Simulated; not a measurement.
# O6CaBa2W, LC-ωPBE: a self-consistent calculation at fixed positions

Program: an electronic-structure code (development build), plane waves with its own PAW datasets. The cell is strained, with displaced atoms. It was generated, and needn't be a real material.

## Input

Lengths are in Å, energies in eV and positions fractional. Keys for the starting density, mixing and convergence are left out.

```yaml
crystal:
  lattice:
    - [0.001061, 6.002211, -4.1e-05]
    - [6.002454, 0.001061, -0.000766]
    - [3.0023, 3.001665, -4.250056]
  atoms:
    - { symbol: O, position: [0.229834, 0.213993, 0.011087] }
    - { symbol: O, position: [0.225457, 0.740148, 0.005415] }
    - { symbol: O, position: [0.707848, 0.768254, 0.024926] }
    - { symbol: O, position: [0.762961, 0.285701, 0.991502] }
    - { symbol: Ca, position: [0.515153, 0.486698, 0.99303] }
    - { symbol: Ba, position: [0.744047, 0.247166, 0.531396] }
    - { symbol: Ba, position: [0.238616, 0.71896, 0.487431] }
    - { symbol: W, position: [0.012543, 0.011174, 0.981918] }
    - { symbol: O, position: [0.229648, 0.224673, 0.547759] }
    - { symbol: O, position: [0.784147, 0.807695, 0.421728] }
kpoints:
  mp_grid: { grid: [2, 2, 3], shift: [0, 0, 0] }
magnetization:
  spin_polarized: false
scf:
  occupations: { method: cold, width: 0.0727 }
hamiltonian:
  pseudopotentials: { kind: paw }
  xc: lc_wpbe
basis:
  ecutwfc: 420
```

## Result

The hybrid ran on the mesh above. Its free energy and density were then corrected to a 4×4×4 mesh, by adding the change that a PBE run showed between the two meshes.

- Free energy: -27509.3313 eV per cell, -2750.9331 eV per atom (its zero depends on the PAW datasets)
- Valence electrons: 80
- k-points at the start of the run: 8
- Spin: not polarised

Electrons near each atom are the smooth valence density's integral over a sphere (radii in Å: O 0.95, Ca 1.40, Ba 1.40, W 1.40). The spheres may overlap, only waves up to 11 Å⁻¹ are summed, and the values aren't ionic charges.

| Atom | Electrons |
|---|---|
| O 1 | 5.75 |
| O 2 | 5.68 |
| O 3 | 5.69 |
| O 4 | 5.74 |
| Ca 5 | 9.05 |
| Ba 6 | 7.31 |
| Ba 7 | 7.34 |
| W 8 | 12.92 |
| O 9 | 5.79 |
| O 10 | 5.77 |

Long-wave Fourier components of the smooth valence density, as the integral over the cell of the density times exp(-iG·r), in electrons:

| h k l | d, Å | Re | Im |
|---|---|---|---|
| 0 1 1 | 4.904 | 8.21 | -0.48 |
| 1 0 1 | 4.903 | 3.63 | 0.98 |
| 1 0 0 | 4.903 | 5.22 | -0.12 |
| 0 1 0 | 4.902 | 4.59 | -1.42 |
| 0 0 1 | 4.250 | 17.2 | -0.04 |
| 1 1 1 | 4.245 | 16.5 | -3.60 |
| 1 -1 0 | 4.244 | 15.6 | 0.05 |
| 1 1 2 | 3.004 | 10.5 | 0.38 |
| 1 -1 -1 | 3.003 | 9.86 | -0.51 |
| 1 1 0 | 3.003 | 11.1 | -1.49 |
| 1 -1 1 | 3.002 | 11.3 | -2.98 |
| 0 2 1 | 3.001 | 10.7 | 2.40 |
| 2 0 1 | 3.001 | 10.7 | -4.00 |
| 0 1 2 | 2.562 | -3.47 | -0.63 |

This state isn't known to be the ground state.
